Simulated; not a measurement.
# Sc5Pd4Si6, PBE: a self-consistent calculation at fixed positions

Program: an electronic-structure code (development build), plane waves with its own PAW datasets. The cell is strained, with displaced atoms. It was generated, and needn't be a real material.

## Input

Lengths are in Å, energies in eV and positions fractional. Keys for the starting density, mixing and convergence are left out.

```yaml
crystal:
  lattice:
    - [-2.140246, 4.464963, 6.56164]
    - [4.222712, 0.000921, -0.018123]
    - [2.142436, 4.801886, -6.803186]
  atoms:
    - { symbol: Sc, position: [0.996342, 0.002922, 0.99581] }
    - { symbol: Sc, position: [0.27054, 0.303233, 0.72594] }
    - { symbol: Sc, position: [0.719866, 0.72605, 0.267551] }
    - { symbol: Sc, position: [0.672871, 0.529524, 0.672018] }
    - { symbol: Sc, position: [0.319234, 0.500229, 0.323684] }
    - { symbol: Pd, position: [0.439425, 0.170852, 0.107084] }
    - { symbol: Pd, position: [0.889053, 0.153876, 0.565171] }
    - { symbol: Pd, position: [0.566369, 0.853691, 0.889849] }
    - { symbol: Pd, position: [0.10631, 0.839645, 0.432983] }
    - { symbol: Si, position: [0.716266, 0.35544, 0.014815] }
    - { symbol: Si, position: [0.980888, 0.359615, 0.272385] }
    - { symbol: Si, position: [0.264864, 0.64718, 0.976645] }
    - { symbol: Si, position: [0.024164, 0.651798, 0.736506] }
    - { symbol: Si, position: [0.414675, 0.902397, 0.593543] }
    - { symbol: Si, position: [0.589088, 0.098159, 0.402839] }
kpoints:
  mp_grid: { grid: [3, 5, 3], shift: [0.5, 0.0, 0.5] }
magnetization:
  spin_polarized: false
scf:
  occupations: { method: fermi_dirac }
  lower_state_search: "off"
hamiltonian:
  pseudopotentials: { kind: paw }
  xc: pbe
basis:
  ecutwfc: 420
```

## Result

- Free energy: -42398.5671 eV per cell, -2826.5711 eV per atom (its zero depends on the PAW datasets)
- Energy extrapolated to zero smearing: -42398.4826 eV per cell
- Valence electrons: 151
- k-points at the start of the run: 23
- Spin: not polarised

Electrons near each atom are the smooth valence density's integral over a sphere (radii in Å: Sc 1.40, Pd 1.40, Si 1.40). The spheres may overlap, only waves up to 11 Å⁻¹ are summed, and the values aren't ionic charges.

| Atom | Electrons |
|---|---|
| Sc 1 | 9.31 |
| Sc 2 | 9.57 |
| Sc 3 | 9.56 |
| Sc 4 | 9.59 |
| Sc 5 | 9.58 |
| Pd 6 | 17.50 |
| Pd 7 | 17.48 |
| Pd 8 | 17.52 |
| Pd 9 | 17.47 |
| Si 10 | 3.55 |
| Si 11 | 3.50 |
| Si 12 | 3.55 |
| Si 13 | 3.58 |
| Si 14 | 3.78 |
| Si 15 | 3.82 |

Long-wave Fourier components of the smooth valence density, as its integral over the cell times exp(-iG·r), in electrons:

| h k l | d, Å | Re | Im |
|---|---|---|---|
| 0 0 1 | 7.794 | -6.14 | 0.29 |
| 1 0 0 | 7.428 | -7.00 | 0.76 |
| 1 0 -1 | 6.667 | -20.5 | 0.17 |
| 1 0 1 | 4.629 | -37.2 | 0.53 |
| 1 0 -2 | 4.089 | 9.15 | -0.69 |
| 1 -1 -1 | 4.036 | 17.4 | -1.40 |
| 0 1 0 | 4.015 | 17.5 | 0.93 |
| 2 0 -1 | 3.929 | 11.6 | -0.14 |
| 0 0 2 | 3.897 | 9.50 | 0.34 |
| 0 1 1 | 3.842 | 11.6 | -1.33 |
| 1 -1 0 | 3.842 | 13.9 | 2.67 |
| 2 0 0 | 3.714 | 10.1 | -2.07 |
| 1 -1 -2 | 3.372 | 1.60 | 0.81 |
| 0 1 -1 | 3.348 | 4.16 | -2.01 |

This state isn't known to be the ground state.
